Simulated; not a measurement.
# S8Y4K2Cu2, a composed functional: a self-consistent calculation at fixed positions

Program: an electronic-structure code (development build), plane waves with its own PAW datasets. The cell is disordered. It was generated, and needn't be a real material.

## Input

Lengths are in Å, energies in eV and positions fractional. Keys for the starting density, mixing and convergence are left out.

```yaml
crystal:
  lattice:
    - [7.030287, 0.629933, 0.190168]
    - [-0.759966, 7.165224, -0.197252]
    - [-0.566564, 1.673565, 7.395472]
  atoms:
    - { symbol: S, position: [0.241093, 0.417848, 0.99817] }
    - { symbol: S, position: [0.851933, 0.689668, 0.407668] }
    - { symbol: S, position: [0.436321, 0.266568, 0.524149] }
    - { symbol: S, position: [0.529411, 0.276191, 0.106172] }
    - { symbol: "Y", position: [0.194269, 0.69962, 0.211831] }
    - { symbol: "Y", position: [0.102576, 0.131612, 0.36843] }
    - { symbol: "Y", position: [0.351052, 0.046481, 0.872407] }
    - { symbol: "Y", position: [0.528546, 0.918389, 0.430925] }
    - { symbol: S, position: [0.57068, 0.721958, 0.794044] }
    - { symbol: S, position: [0.89742, 0.439496, 0.15057] }
    - { symbol: K, position: [0.801712, 0.982408, 0.061429] }
    - { symbol: K, position: [0.998496, 0.747831, 0.757465] }
    - { symbol: S, position: [0.945756, 0.348558, 0.878668] }
    - { symbol: S, position: [0.905293, 0.147715, 0.684888] }
    - { symbol: Cu, position: [0.32086, 0.559762, 0.602825] }
    - { symbol: Cu, position: [0.685667, 0.4588, 0.648989] }
kpoints:
  mp_grid: { grid: [3, 3, 3], shift: [0.0, 0.0, 0.5] }
magnetization:
  spin_polarized: false
scf:
  occupations: { method: fermi_dirac, width: 0.0769 }
  lower_state_search: "off"
hamiltonian:
  pseudopotentials: { kind: paw }
  xc: { exchange: r2scan, correlation: pbesol }
basis:
  ecutwfc: 500
```

## Result

- Free energy: -39107.0692 eV per cell, -2444.1918 eV per atom (its zero depends on the PAW datasets)
- Energy extrapolated to zero smearing: -39107.0203 eV per cell
- Valence electrons: 148
- k-points at the start of the run: 14
- Spin: not polarised

Electrons near each atom are the smooth valence density's integral over a sphere (radii in Å: S 1.32, Y 1.40, K 1.40, Cu 1.40). The spheres may overlap, only waves up to 11 Å⁻¹ are summed, and the values aren't ionic charges.

| Atom | Electrons |
|---|---|
| S 1 | 5.35 |
| S 2 | 5.34 |
| S 3 | 5.39 |
| S 4 | 5.26 |
| Y 5 | 8.79 |
| Y 6 | 8.67 |
| Y 7 | 8.67 |
| Y 8 | 8.75 |
| S 9 | 5.31 |
| S 10 | 5.31 |
| K 11 | 7.95 |
| K 12 | 7.98 |
| S 13 | 5.48 |
| S 14 | 5.39 |
| Cu 15 | 18.26 |
| Cu 16 | 18.29 |

Long-wave Fourier components of the smooth valence density, as the integral over the cell of the density times exp(-iG·r), in electrons:

| h k l | d, Å | Re | Im |
|---|---|---|---|
| 0 0 1 | 7.447 | -17.6 | 21.2 |
| 0 1 0 | 7.062 | -19.8 | 1.42 |
| 1 0 0 | 7.058 | -6.34 | -4.10 |
| 0 1 1 | 5.727 | 15.2 | -27.3 |
| 1 0 -1 | 5.189 | 20.7 | 13.1 |
| 1 0 1 | 5.059 | 6.67 | -9.05 |
| 1 -1 0 | 5.021 | -1.09 | -0.75 |
| 1 1 0 | 4.963 | 10.6 | 1.06 |
| 0 1 -1 | 4.679 | 15.9 | 13.3 |
| 1 -1 -1 | 4.512 | -14.8 | -7.90 |
| 1 1 1 | 4.385 | -3.88 | 18.3 |
| 1 1 -1 | 3.915 | -18.9 | -6.11 |
| 1 -1 1 | 3.885 | -2.61 | 5.17 |
| 0 0 2 | 3.724 | -1.35 | -21.1 |

This state isn't known to be the ground state.
